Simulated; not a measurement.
# TaCuN2, a composed functional +U: a self-consistent calculation at fixed positions

Program: an electronic-structure code (development build), plane waves with its own PAW datasets. The cell matches entry 4030363 of the Crystallography Open Database, at 0.993 times its volume per atom.

## Input

Lengths are in Å, energies in eV and positions fractional. Keys for the starting density, mixing and convergence are left out.

```yaml
crystal:
  lattice:
    - [3.129113, 0.0, 0.0]
    - [-1.564556, 2.709895, 0.0]
    - [0.0, -1.806594, 5.799904]
  atoms:
    - { symbol: Ta, position: [0.5, 0.0, 0.5] }
    - { symbol: Cu, position: [0.0, 0.0, 0.0] }
    - { symbol: "N", position: [0.119, 0.238, 0.357] }
    - { symbol: "N", position: [0.881, 0.762, 0.643] }
kpoints:
  mp_grid: { grid: [7, 7, 3], shift: [0.0, 0.0, 0.0] }
magnetization:
  spin_polarized: false
scf:
  occupations: { method: fermi_dirac }
  lower_state_search: "off"
hamiltonian:
  pseudopotentials: { kind: paw }
  xc:
    exchange: { pbe: { weight: 1.0, kappa: 1.292, mu: 0.1157 } }
    correlation: pbe
  hubbard:
    projectors: all-electron-ortho-atomic
    sites: [{ species: Cu, l: d, u_eff: 4.04 }]
basis:
  ecutwfc: 420
```

## Result

- Free energy: -17119.2473 eV per cell, -4279.8118 eV per atom (its zero depends on the PAW datasets)
- Energy extrapolated to zero smearing: -17119.2471 eV per cell
- Valence electrons: 42
- k-points at the start of the run: 44
- Spin: not polarised

Electrons near each atom are the smooth valence density's integral over a sphere (radii in Å: Ta 1.40, Cu 1.40, N 1.02). The spheres may overlap, only waves up to 11 Å⁻¹ are summed, and the values aren't ionic charges.

| Atom | Electrons |
|---|---|
| Ta 1 | 12.27 |
| Cu 2 | 18.39 |
| N 3 | 5.19 |
| N 4 | 5.19 |

Eigenvalues of the Hubbard occupation matrices (for one spin):

- Cu 2 3d: 0.92 0.99 0.99 1.00 1.00

Long-wave Fourier components of the smooth valence density, as its integral over the cell times exp(-iG·r), in electrons:

| h k l | d, Å | Re | Im |
|---|---|---|---|
| 0 0 1 | 5.800 | 1.35 | 0.00 |
| 0 0 2 | 2.900 | 19.1 | 0.00 |
| 1 -1 0 | 2.678 | 12.8 | 0.00 |
| 0 1 -1 | 2.678 | 12.8 | 0.00 |
| 1 0 0 | 2.678 | 12.8 | 0.00 |
| 1 -1 1 | 2.587 | 19.3 | 0.00 |
| 0 1 0 | 2.587 | 19.3 | 0.00 |
| 1 0 -1 | 2.587 | 19.3 | 0.00 |
| 1 -1 -1 | 2.300 | 12.0 | 0.00 |
| 0 1 -2 | 2.300 | 12.0 | 0.00 |
| 1 0 1 | 2.300 | 12.0 | 0.00 |
| 1 -1 2 | 2.138 | 4.13 | 0.00 |
| 1 0 -2 | 2.138 | 4.13 | 0.00 |
| 0 1 1 | 2.138 | 4.13 | 0.00 |

This state isn't known to be the ground state.
